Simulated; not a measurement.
# Si4Cm2, a composed functional: a self-consistent calculation at fixed positions

Program: an electronic-structure code (development build), plane waves with its own PAW datasets. The cell is a known structure type with other elements put in, at an estimated volume. It was generated, and needn't be a real material.

## Input

Lengths are in Å, energies in eV and positions fractional. Keys for the starting density, mixing and convergence are left out.

```yaml
crystal:
  lattice:
    - [0.0, 4.05561669, 0.0]
    - [4.05561669, 0.0, 0.0]
    - [2.02780834, 2.02780834, -6.75285494]
  atoms:
    - { symbol: Si, position: [0.4167, 0.4167, 0.1666] }
    - { symbol: Si, position: [0.1667, 0.6667, 0.6666] }
    - { symbol: Si, position: [0.3333, 0.8333, 0.3334] }
    - { symbol: Si, position: [0.5833, 0.5833, 0.8334] }
    - { symbol: Cm, position: [0.0, 0.0, 0.0], spin: 7.0 }
    - { symbol: Cm, position: [0.75, 0.25, 0.5], spin: -7.0 }
kpoints:
  mp_grid: { grid: [3, 3, 2], shift: [0, 0, 0] }
magnetization:
  spin_polarized: true
scf:
  occupations: { method: cold, width: 0.0795 }
hamiltonian:
  pseudopotentials: { kind: paw }
  xc: { preset: r2scan0, exx: 0.299 }
basis:
  ecutwfc: 500
```

## Result

The hybrid ran on the mesh above. Its free energy and density were then corrected to a 5×5×3 mesh, by adding the change that an r2SCAN run showed between the two meshes.

- Free energy: -34941.6174 eV per cell, -5823.6029 eV per atom (its zero depends on the PAW datasets)
- Valence electrons: 52
- k-points at the start of the run: 8
- Spin: collinear
- Total spin moment of the cell: about -0.1 μB

Electrons near each atom are the smooth valence density's integral over a sphere (radii in Å: Si 1.40, Cm 1.40). The spheres may overlap, only waves up to 11 Å⁻¹ are summed, and the values aren't ionic charges. The spin moments are the program's own, from other spheres that don't overlap.

| Atom | Electrons | Spin moment, μB |
|---|---|---|
| Si 1 | 3.80 | -0.02 |
| Si 2 | 3.80 | 0.01 |
| Si 3 | 3.80 | 0.01 |
| Si 4 | 3.80 | -0.02 |
| Cm 5 | 15.41 | 6.92 |
| Cm 6 | 15.42 | -6.94 |

Long-wave Fourier components of the smooth valence density, as its integral over the cell times exp(-iG·r), in electrons:

| h k l | d, Å | Re | Im |
|---|---|---|---|
| 0 1 0 | 3.884 | 8.66 | -8.66 |
| 1 0 0 | 3.884 | 8.66 | 8.66 |
| 0 1 1 | 3.884 | 8.67 | 8.67 |
| 1 0 1 | 3.884 | 8.67 | -8.67 |
| 0 0 2 | 3.376 | 18.4 | 0.00 |
| 0 1 2 | 3.013 | 9.54 | -9.54 |
| 0 1 -1 | 3.013 | 9.54 | 9.54 |
| 1 0 2 | 3.013 | 9.54 | 9.54 |
| 1 0 -1 | 3.013 | 9.54 | -9.54 |
| 1 1 0 | 2.640 | 17.8 | 0.00 |
| 1 1 2 | 2.640 | 17.8 | 0.00 |
| 1 -1 1 | 2.640 | 17.8 | 0.00 |
| 1 -1 -1 | 2.640 | 17.8 | 0.00 |
| 0 1 3 | 2.248 | 7.04 | 7.04 |

This state isn't known to be the ground state. An open f shell has many self-consistent states, and a run often ends in a higher one.
